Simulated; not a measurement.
# Zn2W2O8, PBE with spin-orbit coupling: a self-consistent calculation at fixed positions

Program: an electronic-structure code (development build), plane waves with its own PAW datasets. The cell is strained, with displaced atoms. It was generated, and needn't be a real material.

## Input

Lengths are in Å, energies in eV and positions fractional. Keys for the starting density, mixing and convergence are left out.

```yaml
crystal:
  lattice:
    - [4.705497, 0.011453, 0.020362]
    - [0.013963, 5.712061, 0.004415]
    - [-0.033137, 0.00367, 4.990952]
  atoms:
    - { symbol: Zn, position: [0.495335, 0.691437, 0.255533] }
    - { symbol: Zn, position: [0.493649, 0.327262, 0.74568] }
    - { symbol: W, position: [0.00115, 0.185739, 0.254021] }
    - { symbol: W, position: [0.00568, 0.812699, 0.736727] }
    - { symbol: O, position: [0.262783, 0.370749, 0.411338] }
    - { symbol: O, position: [0.744833, 0.377972, 0.103644] }
    - { symbol: O, position: [0.743995, 0.629213, 0.611266] }
    - { symbol: O, position: [0.262778, 0.619878, 0.895847] }
    - { symbol: O, position: [0.223624, 0.896891, 0.431596] }
    - { symbol: O, position: [0.790272, 0.9033, 0.065941] }
    - { symbol: O, position: [0.776197, 0.113921, 0.560452] }
    - { symbol: O, position: [0.21798, 0.118599, 0.93187] }
kpoints:
  mp_grid: { grid: [4, 3, 4], shift: [0.0, 0.0, 0.0] }
magnetization:
  noncollinear: true
  spin_orbit: true
scf:
  occupations: { method: fermi_dirac }
hamiltonian:
  pseudopotentials: { kind: paw_fr }
  xc: pbe
basis:
  ecutwfc: 420
```

## Result

- Free energy: -31999.5598 eV per cell, -2666.6300 eV per atom (its zero depends on the PAW datasets)
- Energy extrapolated to zero smearing: -31999.5598 eV per cell
- Valence electrons: 100
- k-points at the start of the run: 26
- Spin: spinor wavefunctions, with every site's spin moment under 0.01 μB

Electrons near each atom are the smooth valence density's integral over a sphere (radii in Å: Zn 1.40, W 1.40, O 0.95). The spheres may overlap, only waves up to 11 Å⁻¹ are summed, and the values aren't ionic charges.

| Atom | Electrons |
|---|---|
| Zn 1 | 11.40 |
| Zn 2 | 11.59 |
| W 3 | 13.55 |
| W 4 | 13.52 |
| O 5 | 5.78 |
| O 6 | 5.76 |
| O 7 | 5.83 |
| O 8 | 5.76 |
| O 9 | 5.81 |
| O 10 | 5.74 |
| O 11 | 5.77 |
| O 12 | 5.75 |

Long-wave Fourier components of the smooth valence density, as its integral over the cell times exp(-iG·r), in electrons:

| h k l | d, Å | Re | Im |
|---|---|---|---|
| 0 1 0 | 5.712 | 1.59 | -0.47 |
| 0 0 1 | 4.991 | -1.91 | 0.42 |
| 1 0 0 | 4.705 | 3.23 | -1.17 |
| 0 1 1 | 3.761 | -3.00 | -2.33 |
| 0 1 -1 | 3.756 | 2.29 | 1.45 |
| 1 1 0 | 3.641 | 17.8 | -0.08 |
| 1 -1 0 | 3.623 | 17.9 | 0.76 |
| 1 0 -1 | 3.428 | -0.42 | 0.55 |
| 1 0 1 | 3.420 | 0.89 | 0.13 |
| 1 1 -1 | 2.942 | 26.6 | -0.09 |
| 1 1 1 | 2.940 | -26.9 | -0.50 |
| 1 -1 -1 | 2.936 | -26.3 | -0.97 |
| 1 -1 1 | 2.928 | 26.0 | 2.27 |
| 0 2 0 | 2.856 | -16.6 | 0.81 |

This state isn't known to be the ground state.
